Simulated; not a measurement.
# Te3, a composed functional: a self-consistent calculation at fixed positions

Program: an electronic-structure code (development build), plane waves with its own PAW datasets. The cell is a slab in vacuum. It was generated, and needn't be a real material.

## Input

Lengths are in Å, energies in eV and positions fractional. Keys for the starting density, mixing and convergence are left out.

```yaml
crystal:
  lattice:
    - [4.510686, 0.0, 0.0]
    - [0.037305, 6.024354, 0.0]
    - [0.0, 0.0, 14.717272]
  atoms:
    - { symbol: Te, position: [0.404346, 0.307905, 0.069074] }
    - { symbol: Te, position: [0.014685, 0.721093, 0.135035] }
    - { symbol: Te, position: [0.3657, 0.995551, 0.217469] }
kpoints:
  mp_grid: { grid: [4, 3, 1], shift: [0.5, 0.0, 0.0] }
magnetization:
  spin_polarized: false
scf:
  occupations: { method: fermi_dirac }
  lower_state_search: "off"
hamiltonian:
  pseudopotentials: { kind: paw }
  xc: { exchange: { b88: 0.33, rpbe: 0.67 }, correlation: pbesol }
basis:
  ecutwfc: 420
```

## Result

- Free energy: -21008.1220 eV per cell, -7002.7073 eV per atom (its zero depends on the PAW datasets)
- Energy extrapolated to zero smearing: -21008.1168 eV per cell
- Valence electrons: 48
- k-points at the start of the run: 6
- Spin: not polarised

Electrons near each atom are the smooth valence density's integral over a sphere (radii in Å: Te 1.40). The spheres may overlap, only waves up to 11 Å⁻¹ are summed, and the values aren't ionic charges.

| Atom | Electrons |
|---|---|
| Te 1 | 13.93 |
| Te 2 | 14.00 |
| Te 3 | 14.05 |

Long-wave Fourier components of the smooth valence density, as its integral over the cell times exp(-iG·r), in electrons:

| h k l | d, Å | Re | Im |
|---|---|---|---|
| 0 0 1 | 14.717 | 27.6 | -33.5 |
| 0 0 2 | 7.359 | -5.67 | -31.0 |
| 0 1 0 | 6.024 | 6.28 | 1.00 |
| 0 1 1 | 5.575 | 1.77 | -11.8 |
| 0 1 -1 | 5.575 | -8.12 | 6.57 |
| 0 0 3 | 4.906 | -14.5 | -9.01 |
| 0 1 2 | 4.662 | -10.5 | -8.69 |
| 0 1 -2 | 4.662 | -17.3 | -10.1 |
| 1 0 0 | 4.511 | -5.87 | -17.2 |
| 1 0 1 | 4.313 | -15.0 | -5.76 |
| 1 0 -1 | 4.313 | 9.76 | -11.6 |
| 1 0 2 | 3.846 | -9.71 | 2.65 |
| 1 0 -2 | 3.846 | 8.64 | 4.69 |
| 0 1 3 | 3.804 | -9.94 | 2.02 |

This state isn't known to be the ground state.
